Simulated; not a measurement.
# Re2Rb2Br6, r2SCAN: a self-consistent calculation at fixed positions

Program: an electronic-structure code (development build), plane waves with its own PAW datasets. The cell is a known structure type with other elements put in, at an estimated volume. It was generated, and needn't be a real material.

## Input

Lengths are in Å, energies in eV and positions fractional. Keys for the starting density, mixing and convergence are left out.

```yaml
crystal:
  lattice:
    - [3.619229, 6.268685, 0.0]
    - [-3.619229, 6.268685, 0.0]
    - [0.0, 0.0, 6.182766]
  atoms:
    - { symbol: Re, position: [0.0, 0.0, 0.0] }
    - { symbol: Re, position: [0.0, 0.0, 0.5] }
    - { symbol: Rb, position: [0.3333, 0.3334, 0.75] }
    - { symbol: Rb, position: [0.6666, 0.6667, 0.25] }
    - { symbol: Br, position: [0.157, 0.686, 0.25] }
    - { symbol: Br, position: [0.314, 0.843, 0.75] }
    - { symbol: Br, position: [0.157, 0.157, 0.25] }
    - { symbol: Br, position: [0.843, 0.314, 0.75] }
    - { symbol: Br, position: [0.686, 0.157, 0.25] }
    - { symbol: Br, position: [0.843, 0.843, 0.75] }
kpoints:
  mp_grid: { grid: [3, 3, 3], shift: [0.0, 0.0, 0.5] }
magnetization:
  spin_polarized: false
scf:
  occupations: { method: fermi_dirac }
  lower_state_search: "off"
hamiltonian:
  pseudopotentials: { kind: paw }
  xc: r2scan
basis:
  ecutwfc: 500
```

## Result

- Free energy: -45080.7724 eV per cell, -4508.0772 eV per atom (its zero depends on the PAW datasets)
- Energy extrapolated to zero smearing: -45080.6987 eV per cell
- Valence electrons: 90
- k-points at the start of the run: 8
- Spin: not polarised

Electrons near each atom are the smooth valence density's integral over a sphere (radii in Å: Re 1.40, Rb 1.40, Br 1.40). The spheres may overlap, only waves up to 11 Å⁻¹ are summed, and the values aren't ionic charges.

| Atom | Electrons |
|---|---|
| Re 1 | 13.84 |
| Re 2 | 13.84 |
| Rb 3 | 7.44 |
| Rb 4 | 7.44 |
| Br 5 | 6.29 |
| Br 6 | 6.29 |
| Br 7 | 6.29 |
| Br 8 | 6.29 |
| Br 9 | 6.29 |
| Br 10 | 6.29 |

Long-wave Fourier components of the smooth valence density, as its integral over the cell times exp(-iG·r), in electrons:

| h k l | d, Å | Re | Im |
|---|---|---|---|
| 0 1 0 | 6.269 | 26.8 | 0.00 |
| 1 0 0 | 6.269 | 26.8 | 0.00 |
| 1 1 0 | 6.269 | 26.8 | 0.00 |
| 0 1 1 | 4.402 | 3.35 | 0.00 |
| 0 1 -1 | 4.402 | -3.35 | 0.00 |
| 1 0 1 | 4.402 | 3.35 | 0.00 |
| 1 0 -1 | 4.402 | -3.35 | 0.00 |
| 1 1 1 | 4.402 | -3.35 | 0.00 |
| 1 1 -1 | 4.402 | 3.35 | 0.00 |
| 1 -1 0 | 3.619 | 22.2 | 0.01 |
| 1 2 0 | 3.619 | 22.2 | 0.00 |
| 2 1 0 | 3.619 | 22.2 | 0.00 |
| 0 2 0 | 3.134 | 3.81 | 0.00 |
| 2 0 0 | 3.134 | 3.81 | 0.00 |

This state isn't known to be the ground state.
